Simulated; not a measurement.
# LaBi2O4Br, a composed functional: a self-consistent calculation at fixed positions

Program: an electronic-structure code (development build), plane waves with its own PAW datasets. The cell is a known structure type with other elements put in, at an estimated volume. It was generated, and needn't be a real material.

## Input

Lengths are in Å, energies in eV and positions fractional. Keys for the starting density, mixing and convergence are left out.

```yaml
crystal:
  lattice:
    - [3.927876, 0.0, 0.0]
    - [0.0, 3.927876, 0.0]
    - [0.0, 0.0, 9.479523]
  atoms:
    - { symbol: La, position: [0.0, 0.0, 0.0] }
    - { symbol: Bi, position: [0.5, 0.5, 0.7344] }
    - { symbol: Bi, position: [0.5, 0.5, 0.2656] }
    - { symbol: O, position: [0.5, 0.0, 0.847] }
    - { symbol: O, position: [0.0, 0.5, 0.847] }
    - { symbol: O, position: [0.5, 0.0, 0.153] }
    - { symbol: O, position: [0.0, 0.5, 0.153] }
    - { symbol: Br, position: [0.0, 0.0, 0.5] }
kpoints:
  mp_grid: { grid: [5, 5, 2], shift: [0.0, 0.0, 0.5] }
magnetization:
  spin_polarized: false
scf:
  occupations: { method: fermi_dirac }
  lower_state_search: "off"
hamiltonian:
  pseudopotentials: { kind: paw }
  xc:
    exchange: { pbe: { weight: 1.0, kappa: 1.065, mu: 0.1431 } }
    correlation: pbe
basis:
  ecutwfc: 420
```

## Result

- Free energy: -35697.5596 eV per cell, -4462.1950 eV per atom (its zero depends on the PAW datasets)
- Energy extrapolated to zero smearing: -35697.5595 eV per cell
- Valence electrons: 72
- k-points at the start of the run: 6
- Spin: not polarised

Electrons near each atom are the smooth valence density's integral over a sphere (radii in Å: La 1.40, Bi 1.40, O 0.95, Br 1.40). The spheres may overlap, only waves up to 11 Å⁻¹ are summed, and the values aren't ionic charges.

| Atom | Electrons |
|---|---|
| La 1 | 8.36 |
| Bi 2 | 12.72 |
| Bi 3 | 12.72 |
| O 4 | 5.69 |
| O 5 | 5.69 |
| O 6 | 5.69 |
| O 7 | 5.69 |
| Br 8 | 6.03 |

Long-wave Fourier components of the smooth valence density, as its integral over the cell times exp(-iG·r), in electrons:

| h k l | d, Å | Re | Im |
|---|---|---|---|
| 0 0 1 | 9.479 | 14.0 | 0.00 |
| 0 0 2 | 4.740 | -17.2 | 0.00 |
| 0 1 0 | 3.928 | -9.43 | 0.00 |
| 1 0 0 | 3.928 | -9.43 | 0.00 |
| 0 1 1 | 3.629 | 3.50 | 0.00 |
| 0 1 -1 | 3.629 | 3.50 | 0.00 |
| 1 0 1 | 3.629 | 3.50 | 0.00 |
| 1 0 -1 | 3.629 | 3.50 | 0.00 |
| 0 0 3 | 3.160 | -12.0 | 0.00 |
| 0 1 2 | 3.024 | 22.6 | 0.00 |
| 0 1 -2 | 3.024 | 22.6 | 0.00 |
| 1 0 2 | 3.024 | 22.6 | 0.00 |
| 1 0 -2 | 3.024 | 22.6 | 0.00 |
| 1 1 0 | 2.777 | 3.20 | 0.00 |

This state isn't known to be the ground state.
